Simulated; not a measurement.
# Sr2VClO2, PBE0: a self-consistent calculation at fixed positions

Program: an electronic-structure code (development build), plane waves with its own PAW datasets. The cell is a known structure type with other elements put in, at an estimated volume. It was generated, and needn't be a real material.

## Input

Lengths are in Å, energies in eV and positions fractional. Keys for the starting density, mixing and convergence are left out.

```yaml
crystal:
  lattice:
    - [2.00214521, 3.46781401, 0.0]
    - [-2.00214521, 3.46781401, 0.0]
    - [-2.00214521, 1.1559343, 9.45825688]
  atoms:
    - { symbol: Sr, position: [0.7467, 0.5066, 0.2401] }
    - { symbol: Sr, position: [0.2533, 0.4934, 0.7599] }
    - { symbol: V, position: [0.5, 0.0, 0.5], spin: 2.0 }
    - { symbol: Cl, position: [0.0, 0.0, 0.0] }
    - { symbol: O, position: [0.436, 0.128, 0.308] }
    - { symbol: O, position: [0.564, 0.872, 0.692] }
kpoints:
  mp_grid: { grid: [5, 5, 2], shift: [0, 0, 0] }
magnetization:
  spin_polarized: true
scf:
  occupations: { method: fermi_dirac }
hamiltonian:
  pseudopotentials: { kind: paw }
  xc: pbe0
basis:
  ecutwfc: 420
```

## Result

- Free energy: -12228.3445 eV per cell, -2038.0574 eV per atom (its zero depends on the PAW datasets)
- Energy extrapolated to zero smearing: -12228.3438 eV per cell
- Valence electrons: 52
- k-points at the start of the run: 18
- Spin: collinear
- Total spin moment of the cell: about 2.0 μB

Electrons near each atom are the smooth valence density's integral over a sphere (radii in Å: Sr 1.40, V 1.40, Cl 1.28, O 0.95). The spheres may overlap, only waves up to 11 Å⁻¹ are summed, and the values aren't ionic charges. The spin moments are the program's own, from other spheres that don't overlap.

| Atom | Electrons | Spin moment, μB |
|---|---|---|
| Sr 1 | 8.10 | 0.00 |
| Sr 2 | 8.10 | 0.00 |
| V 3 | 12.69 | 1.41 |
| Cl 4 | 6.24 | 0.00 |
| O 5 | 5.79 | -0.05 |
| O 6 | 5.79 | -0.05 |

Long-wave Fourier components of the smooth valence density, as its integral over the cell times exp(-iG·r), in electrons:

| h k l | d, Å | Re | Im |
|---|---|---|---|
| 0 0 1 | 9.458 | -8.90 | 0.00 |
| 0 0 2 | 4.729 | -5.82 | 0.00 |
| 1 1 0 | 3.442 | -14.1 | 0.00 |
| 0 1 1 | 3.442 | -14.1 | 0.00 |
| 1 0 0 | 3.442 | -14.1 | 0.00 |
| 1 1 1 | 3.369 | 9.19 | 0.00 |
| 1 0 -1 | 3.369 | 9.19 | 0.00 |
| 0 1 0 | 3.369 | 9.19 | 0.00 |
| 0 0 3 | 3.153 | 1.62 | 0.00 |
| 1 0 1 | 3.115 | 21.5 | 0.00 |
| 1 1 -1 | 3.115 | 21.5 | 0.00 |
| 0 1 2 | 3.115 | 21.5 | 0.00 |
| 1 1 2 | 2.959 | -1.66 | 0.00 |
| 0 1 -1 | 2.959 | -1.66 | 0.00 |

This state isn't known to be the ground state. A hybrid can settle in a wrong state on a partly filled d or f shell, so these values are doubtful.
